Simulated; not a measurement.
# Pb2C2Sc2, revPBE0: a self-consistent calculation at fixed positions

Program: an electronic-structure code (development build), plane waves with its own PAW datasets. The cell is a known structure type with other elements put in, at an estimated volume. It was generated, and needn't be a real material.

## Input

Lengths are in Å, energies in eV and positions fractional. Keys for the starting density, mixing and convergence are left out.

```yaml
crystal:
  lattice:
    - [3.528109, 0.0, 0.0]
    - [0.0, 3.929362, 0.0]
    - [0.0, 0.0, 8.645133]
  atoms:
    - { symbol: Pb, position: [0.25, 0.25, 0.16758] }
    - { symbol: Pb, position: [0.75, 0.75, 0.83242] }
    - { symbol: C, position: [0.75, 0.75, 0.4679] }
    - { symbol: C, position: [0.25, 0.25, 0.5321] }
    - { symbol: Sc, position: [0.75, 0.25, 0.39341] }
    - { symbol: Sc, position: [0.25, 0.75, 0.60659] }
kpoints:
  mp_grid: { grid: [3, 3, 1], shift: [0, 0, 0] }
magnetization:
  spin_polarized: false
scf:
  occupations: { method: fermi_dirac }
hamiltonian:
  pseudopotentials: { kind: paw }
  xc: revpbe0
basis:
  ecutwfc: 420
```

## Result

The hybrid ran on the mesh above. Its free energy and density were then corrected to a 5×5×2 mesh, by adding the change that a revPBE run showed between the two meshes.

- Free energy: -28604.2910 eV per cell, -4767.3818 eV per atom (its zero depends on the PAW datasets)
- Valence electrons: 58
- k-points at the start of the run: 4
- Spin: not polarised

Electrons near each atom are the smooth valence density's integral over a sphere (radii in Å: Pb 1.40, C 1.06, Sc 1.40). The spheres may overlap, only waves up to 11 Å⁻¹ are summed, and the values aren't ionic charges.

| Atom | Electrons |
|---|---|
| Pb 1 | 12.03 |
| Pb 2 | 12.03 |
| C 3 | 3.75 |
| C 4 | 3.75 |
| Sc 5 | 10.44 |
| Sc 6 | 10.44 |

Long-wave Fourier components of the smooth valence density, as its integral over the cell times exp(-iG·r), in electrons:

| h k l | d, Å | Re | Im |
|---|---|---|---|
| 0 0 1 | 8.645 | -10.7 | 0.00 |
| 0 0 2 | 4.323 | -0.43 | 0.00 |
| 0 1 1 | 3.577 | -23.1 | 0.00 |
| 0 1 -1 | 3.577 | 23.1 | 0.00 |
| 1 0 1 | 3.267 | -4.44 | 0.00 |
| 1 0 -1 | 3.267 | 4.44 | 0.00 |
| 0 1 2 | 2.908 | -2.18 | 0.00 |
| 0 1 -2 | 2.908 | 2.18 | 0.00 |
| 0 0 3 | 2.882 | -12.9 | 0.00 |
| 1 0 2 | 2.733 | -24.4 | 0.00 |
| 1 0 -2 | 2.733 | 24.4 | 0.00 |
| 1 1 0 | 2.625 | -5.58 | 0.00 |
| 1 -1 0 | 2.625 | 5.58 | 0.00 |
| 1 1 1 | 2.512 | -10.7 | 0.00 |

This state isn't known to be the ground state.
